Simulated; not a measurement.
# Cr4Mo2C4, a composed functional: a self-consistent calculation at fixed positions

Program: an electronic-structure code (development build), plane waves with its own PAW datasets. The cell is a known structure type with other elements put in, then strained and with its atoms displaced. It was generated, and needn't be a real material.

## Input

Lengths are in Å, energies in eV and positions fractional. Keys for the starting density, mixing and convergence are left out.

```yaml
crystal:
  lattice:
    - [2.928227, -0.030755, -0.011084]
    - [1.514137, -4.833523, -0.036167]
    - [0.027182, -0.046175, -7.332831]
  atoms:
    - { symbol: Cr, position: [0.149989, 0.710369, 0.927658] }
    - { symbol: Cr, position: [0.857123, 0.284246, 0.429959] }
    - { symbol: Cr, position: [0.876925, 0.277771, 0.069822] }
    - { symbol: Cr, position: [0.147525, 0.717234, 0.569795] }
    - { symbol: Mo, position: [0.413609, 0.185829, 0.752997] }
    - { symbol: Mo, position: [0.592676, 0.810964, 0.247372] }
    - { symbol: C, position: [0.756027, 0.49605, 0.749025] }
    - { symbol: C, position: [0.243333, 0.509767, 0.252745] }
    - { symbol: C, position: [0.510091, 0.99795, 0.999479] }
    - { symbol: C, position: [0.499281, 0.003245, 0.495448] }
kpoints:
  mp_grid: { grid: [6, 4, 3], shift: [0.5, 0.5, 0.5] }
magnetization:
  spin_polarized: false
scf:
  occupations: { method: fermi_dirac }
  lower_state_search: "off"
hamiltonian:
  pseudopotentials: { kind: paw }
  xc: { exchange: { pbe: 0.28, b88: 0.72 }, correlation: lyp }
basis:
  ecutwfc: 420
```

## Result

- Free energy: -24465.9179 eV per cell, -2446.5918 eV per atom (its zero depends on the PAW datasets)
- Energy extrapolated to zero smearing: -24465.7691 eV per cell
- Valence electrons: 100
- k-points at the start of the run: 36
- Spin: not polarised

Electrons near each atom are the smooth valence density's integral over a sphere (radii in Å: Cr 1.40, Mo 1.40, C 1.06). The spheres may overlap, only waves up to 11 Å⁻¹ are summed, and the values aren't ionic charges.

| Atom | Electrons |
|---|---|
| Cr 1 | 13.86 |
| Cr 2 | 13.90 |
| Cr 3 | 13.85 |
| Cr 4 | 13.85 |
| Mo 5 | 13.28 |
| Mo 6 | 13.35 |
| C 7 | 3.91 |
| C 8 | 3.92 |
| C 9 | 4.21 |
| C 10 | 4.15 |

Long-wave Fourier components of the smooth valence density, as its integral over the cell times exp(-iG·r), in electrons:

| h k l | d, Å | Re | Im |
|---|---|---|---|
| 0 0 1 | 7.332 | 0.28 | 0.08 |
| 0 1 0 | 4.817 | -1.49 | 0.01 |
| 0 1 1 | 4.049 | 0.20 | -0.42 |
| 0 1 -1 | 4.003 | 0.25 | 0.05 |
| 0 0 2 | 3.666 | 8.27 | 0.53 |
| 0 1 2 | 2.935 | -1.06 | -0.98 |
| 0 1 -2 | 2.900 | -1.76 | 0.07 |
| 1 1 0 | 2.818 | 6.23 | -0.48 |
| 1 0 0 | 2.785 | 6.32 | -0.78 |
| 1 1 1 | 2.639 | -16.1 | 0.29 |
| 1 1 -1 | 2.621 | 14.1 | -0.76 |
| 1 0 1 | 2.607 | 14.7 | -1.08 |
| 1 0 -1 | 2.601 | -13.9 | 0.06 |
| 0 0 3 | 2.444 | -0.84 | -0.05 |

This state isn't known to be the ground state.
